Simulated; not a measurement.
# Sr2ReAgO6, a composed functional: a self-consistent calculation at fixed positions

Program: an electronic-structure code (development build), plane waves with its own PAW datasets. The cell is a known structure type with other elements put in, at an estimated volume. It was generated, and needn't be a real material.

## Input

Lengths are in Å, energies in eV and positions fractional. Keys for the starting density, mixing and convergence are left out.

```yaml
crystal:
  lattice:
    - [0.0, 5.42979886, 0.0]
    - [5.42979886, 0.0, 0.0]
    - [2.71489943, 2.71489943, -3.94952506]
  atoms:
    - { symbol: Sr, position: [0.258, 0.758, 0.484] }
    - { symbol: Sr, position: [0.758, 0.258, 0.484] }
    - { symbol: Re, position: [0.001, 0.001, 0.998] }
    - { symbol: Ag, position: [0.496, 0.496, 0.008] }
    - { symbol: O, position: [0.767, 0.767, 0.466] }
    - { symbol: O, position: [0.232, 0.232, 0.536] }
    - { symbol: O, position: [0.263, 0.263, 0.956] }
    - { symbol: O, position: [0.263, 0.781, 0.956] }
    - { symbol: O, position: [0.781, 0.781, 0.956] }
    - { symbol: O, position: [0.781, 0.263, 0.956] }
kpoints:
  mp_grid: { grid: [4, 4, 5], shift: [0.5, 0.5, 0.5] }
magnetization:
  spin_polarized: false
scf:
  occupations: { method: gaussian, width: 0.0179 }
  lower_state_search: "off"
hamiltonian:
  pseudopotentials: { kind: paw }
  xc:
    exchange: { pbe: { weight: 1.0, kappa: 1.003, mu: 0.2754 } }
    correlation: lda
basis:
  ecutwfc: 420
```

## Result

- Free energy: -29463.6122 eV per cell, -2946.3612 eV per atom (its zero depends on the PAW datasets)
- Energy extrapolated to zero smearing: -29463.6122 eV per cell
- Valence electrons: 90
- k-points at the start of the run: 26
- Spin: not polarised

Electrons near each atom are the smooth valence density's integral over a sphere (radii in Å: Sr 1.40, Re 1.40, Ag 1.40, O 0.95). The spheres may overlap, only waves up to 11 Å⁻¹ are summed, and the values aren't ionic charges.

| Atom | Electrons |
|---|---|
| Sr 1 | 8.08 |
| Sr 2 | 8.08 |
| Re 3 | 15.49 |
| Ag 4 | 18.93 |
| O 5 | 5.87 |
| O 6 | 5.93 |
| O 7 | 5.90 |
| O 8 | 5.90 |
| O 9 | 5.90 |
| O 10 | 5.90 |

Long-wave Fourier components of the smooth valence density, as its integral over the cell times exp(-iG·r), in electrons:

| h k l | d, Å | Re | Im |
|---|---|---|---|
| 0 1 0 | 4.475 | -2.28 | -0.67 |
| 0 1 1 | 4.475 | -2.28 | 0.67 |
| 1 0 0 | 4.475 | -2.28 | -0.67 |
| 1 0 1 | 4.475 | -2.28 | 0.67 |
| 0 0 1 | 3.950 | 22.5 | 3.91 |
| 1 1 1 | 3.839 | 23.0 | 0.00 |
| 1 -1 0 | 3.839 | 23.0 | 0.00 |
| 1 1 0 | 2.753 | 19.1 | -0.37 |
| 1 1 2 | 2.753 | 19.1 | 0.37 |
| 1 -1 1 | 2.753 | 19.1 | 0.37 |
| 1 -1 -1 | 2.753 | 19.1 | -0.37 |
| 0 2 1 | 2.715 | 18.7 | 0.00 |
| 2 0 1 | 2.715 | 18.7 | 0.00 |
| 0 1 2 | 2.369 | -5.97 | 1.24 |

This state isn't known to be the ground state.
